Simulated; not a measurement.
# Zn4Br2S4, r2SCAN: a self-consistent calculation at fixed positions

Program: an electronic-structure code (development build), plane waves with its own PAW datasets. The cell is a known structure type with other elements put in, then strained and with its atoms displaced. It was generated, and needn't be a real material.

## Input

Lengths are in Å, energies in eV and positions fractional. Keys for the starting density, mixing and convergence are left out.

```yaml
crystal:
  lattice:
    - [0.013716, 3.582435, 0.031268]
    - [5.903721, -1.768646, -0.034978]
    - [0.199878, -0.076177, -8.966133]
  atoms:
    - { symbol: Zn, position: [0.336564, 0.567131, 0.329091] }
    - { symbol: Zn, position: [0.654714, 0.391764, 0.67717] }
    - { symbol: Zn, position: [0.982495, 0.035451, 0.986201] }
    - { symbol: Zn, position: [0.995413, 0.003146, 0.489342] }
    - { symbol: Br, position: [0.422542, 0.72802, 0.885629] }
    - { symbol: Br, position: [0.563215, 0.23083, 0.074055] }
    - { symbol: S, position: [0.300853, 0.737116, 0.535954] }
    - { symbol: S, position: [0.689124, 0.309111, 0.438815] }
    - { symbol: S, position: [0.804401, 0.769873, 0.291761] }
    - { symbol: S, position: [0.092298, 0.160635, 0.752409] }
kpoints:
  mp_grid: { grid: [5, 3, 2], shift: [0.5, 0.0, 0.5] }
magnetization:
  spin_polarized: false
scf:
  occupations: { method: fermi_dirac }
  lower_state_search: "off"
hamiltonian:
  pseudopotentials: { kind: paw }
  xc: r2scan
total_charge: 1
basis:
  ecutwfc: 500
```

## Result

- Free energy: -22518.9891 eV per cell, -2251.8989 eV per atom (its zero depends on the PAW datasets)
- Energy extrapolated to zero smearing: -22518.8681 eV per cell
- Valence electrons: 85
- k-points at the start of the run: 15
- Spin: not polarised

Electrons near each atom are the smooth valence density's integral over a sphere (radii in Å: Zn 1.40, Br 1.40, S 1.32). The spheres may overlap, only waves up to 11 Å⁻¹ are summed, and the values aren't ionic charges.

| Atom | Electrons |
|---|---|
| Zn 1 | 12.11 |
| Zn 2 | 11.31 |
| Zn 3 | 11.55 |
| Zn 4 | 11.39 |
| Br 5 | 6.01 |
| Br 6 | 6.21 |
| S 7 | 5.32 |
| S 8 | 5.35 |
| S 9 | 5.72 |
| S 10 | 5.41 |

Long-wave Fourier components of the smooth valence density, as its integral over the cell times exp(-iG·r), in electrons:

| h k l | d, Å | Re | Im |
|---|---|---|---|
| 0 0 1 | 8.964 | -11.7 | 1.18 |
| 0 1 0 | 5.909 | 4.03 | -3.94 |
| 0 1 1 | 4.993 | 19.0 | -0.66 |
| 0 1 -1 | 4.876 | -0.20 | -6.35 |
| 0 0 2 | 4.482 | 10.6 | 7.69 |
| 0 1 2 | 3.616 | 11.4 | -1.69 |
| 0 1 -2 | 3.528 | 35.1 | -1.71 |
| 1 0 0 | 3.436 | 3.18 | 1.95 |
| 1 -1 0 | 3.420 | 15.5 | 3.22 |
| 1 -1 -1 | 3.221 | -8.07 | 4.12 |
| 1 0 -1 | 3.218 | 6.63 | -0.53 |
| 1 0 1 | 3.198 | -4.44 | 1.41 |
| 1 -1 1 | 3.170 | 9.90 | 1.53 |
| 0 0 3 | 2.988 | 14.0 | -2.38 |

This state isn't known to be the ground state.
